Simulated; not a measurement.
# Ge2Ni2Dy2, r2SCAN: a self-consistent calculation at fixed positions

Program: an electronic-structure code (development build), plane waves with its own PAW datasets. The cell is a known structure type with other elements put in, at an estimated volume. It was generated, and needn't be a real material.

## Input

Lengths are in Å, energies in eV and positions fractional. Keys for the starting density, mixing and convergence are left out.

```yaml
crystal:
  lattice:
    - [2.099795, 3.636952, 0.0]
    - [-2.099795, 3.636952, 0.0]
    - [0.0, 0.0, 7.274825]
  atoms:
    - { symbol: Ge, position: [0.3333, 0.3334, 0.4582] }
    - { symbol: Ge, position: [0.6666, 0.6667, 0.9582] }
    - { symbol: Ni, position: [0.3333, 0.3334, 0.0014] }
    - { symbol: Ni, position: [0.6666, 0.6667, 0.5014] }
    - { symbol: Dy, position: [0.0, 0.0, 0.25] }
    - { symbol: Dy, position: [0.0, 0.0, 0.75] }
kpoints:
  mp_grid: { grid: [5, 5, 3], shift: [0.0, 0.0, 0.5] }
magnetization:
  spin_polarized: false
scf:
  occupations: { method: fermi_dirac }
  lower_state_search: standard
hamiltonian:
  pseudopotentials: { kind: paw }
  xc: r2scan
basis:
  ecutwfc: 500
```

## Result

- Free energy: -41527.4112 eV per cell, -6921.2352 eV per atom (its zero depends on the PAW datasets)
- Energy extrapolated to zero smearing: -41527.1315 eV per cell
- Valence electrons: 104
- k-points at the start of the run: 24
- Spin: not polarised

Electrons near each atom are the smooth valence density's integral over a sphere (radii in Å: Ge 1.40, Ni 1.38, Dy 1.40). The spheres may overlap, only waves up to 11 Å⁻¹ are summed, and the values aren't ionic charges.

| Atom | Electrons |
|---|---|
| Ge 1 | 13.29 |
| Ge 2 | 13.29 |
| Ni 3 | 17.79 |
| Ni 4 | 17.79 |
| Dy 5 | 17.88 |
| Dy 6 | 17.88 |

Long-wave Fourier components of the smooth valence density, as the integral over the cell of the density times exp(-iG·r), in electrons:

| h k l | d, Å | Re | Im |
|---|---|---|---|
| 0 0 2 | 3.637 | 19.8 | 10.4 |
| 1 1 0 | 3.637 | 2.93 | 0.00 |
| 0 1 0 | 3.637 | 2.92 | 0.01 |
| 1 0 0 | 3.637 | 2.92 | -0.01 |
| 1 1 1 | 3.253 | 4.81 | 7.56 |
| 1 1 -1 | 3.253 | -4.81 | 7.56 |
| 0 1 1 | 3.253 | -4.81 | -7.55 |
| 0 1 -1 | 3.253 | 4.80 | -7.56 |
| 1 0 1 | 3.253 | -4.80 | -7.56 |
| 1 0 -1 | 3.253 | 4.81 | -7.55 |
| 1 1 2 | 2.572 | -42.5 | -4.20 |
| 1 1 -2 | 2.572 | -42.5 | 4.20 |
| 0 1 2 | 2.572 | -42.5 | -4.20 |
| 0 1 -2 | 2.572 | -42.5 | 4.21 |

This state isn't known to be the ground state. Spin polarisation was switched off, and a magnetic state may lie much lower.
